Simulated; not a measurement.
# Fe2Rb2S4, r2SCAN: a self-consistent calculation at fixed positions

Program: an electronic-structure code (development build), plane waves with its own PAW datasets. The cell matches entry 1008339 of the Crystallography Open Database, at 1.039 times its volume per atom.

## Input

Lengths are in Å, energies in eV and positions fractional. Keys for the starting density, mixing and convergence are left out.

```yaml
crystal:
  lattice:
    - [3.6576538, 5.93742086, 0.0]
    - [3.6576538, -5.93742086, 0.0]
    - [2.06010527, 0.0, -5.09895069]
  atoms:
    - { symbol: Fe, position: [0.9976, 0.0024, 0.75] }
    - { symbol: Fe, position: [0.0024, 0.9976, 0.25] }
    - { symbol: Rb, position: [0.3553, 0.6447, 0.75] }
    - { symbol: Rb, position: [0.6447, 0.3553, 0.25] }
    - { symbol: S, position: [0.2966, 0.0844, 0.9019] }
    - { symbol: S, position: [0.9156, 0.7034, 0.5981] }
    - { symbol: S, position: [0.7034, 0.9156, 0.0981] }
    - { symbol: S, position: [0.0844, 0.2966, 0.4019] }
kpoints:
  mp_grid: { grid: [3, 3, 4], shift: [0.5, 0.5, 0.0] }
magnetization:
  spin_polarized: true
scf:
  occupations: { method: fermi_dirac, width: 0.0963 }
hamiltonian:
  pseudopotentials: { kind: paw }
  xc: r2scan
basis:
  ecutwfc: 500
```

## Result

- Free energy: -19159.4833 eV per cell, -2394.9354 eV per atom (its zero depends on the PAW datasets)
- Energy extrapolated to zero smearing: -19159.4830 eV per cell
- Valence electrons: 74
- k-points at the start of the run: 19 (the crystal's symmetry wasn't imposed)
- Spin: collinear
- Total spin moment of the cell: about 0.0 μB

Electrons near each atom are the smooth valence density's integral over a sphere (radii in Å: Fe 1.40, Rb 1.40, S 1.32). The spheres may overlap, only waves up to 11 Å⁻¹ are summed, and the values aren't ionic charges. The spin moments are the program's own, from other spheres that don't overlap.

| Atom | Electrons | Spin moment, μB |
|---|---|---|
| Fe 1 | 15.67 | -3.35 |
| Fe 2 | 15.67 | 3.35 |
| Rb 3 | 7.45 | 0.00 |
| Rb 4 | 7.45 | 0.00 |
| S 5 | 5.38 | 0.00 |
| S 6 | 5.38 | 0.00 |
| S 7 | 5.38 | 0.00 |
| S 8 | 5.38 | 0.00 |

Long-wave Fourier components of the smooth valence density, as its integral over the cell times exp(-iG·r), in electrons:

| h k l | d, Å | Re | Im |
|---|---|---|---|
| 1 -1 0 | 5.937 | 29.9 | 0.00 |
| 0 1 0 | 5.890 | 25.7 | 0.00 |
| 1 0 0 | 5.890 | 25.7 | 0.00 |
| 0 1 1 | 4.681 | -3.40 | 0.00 |
| 1 0 1 | 4.681 | 3.40 | 0.00 |
| 1 -1 1 | 3.868 | -2.86 | 0.00 |
| 1 -1 -1 | 3.868 | 2.86 | 0.00 |
| 1 -2 0 | 3.419 | 30.8 | 0.00 |
| 2 -1 0 | 3.419 | 30.8 | 0.00 |
| 1 1 0 | 3.391 | 24.4 | 0.00 |
| 0 1 -1 | 3.353 | 14.7 | 0.00 |
| 1 0 -1 | 3.353 | -14.7 | 0.00 |
| 1 -2 -1 | 3.126 | 3.13 | 0.00 |
| 2 -1 1 | 3.126 | -3.13 | 0.00 |

This state isn't known to be the ground state.
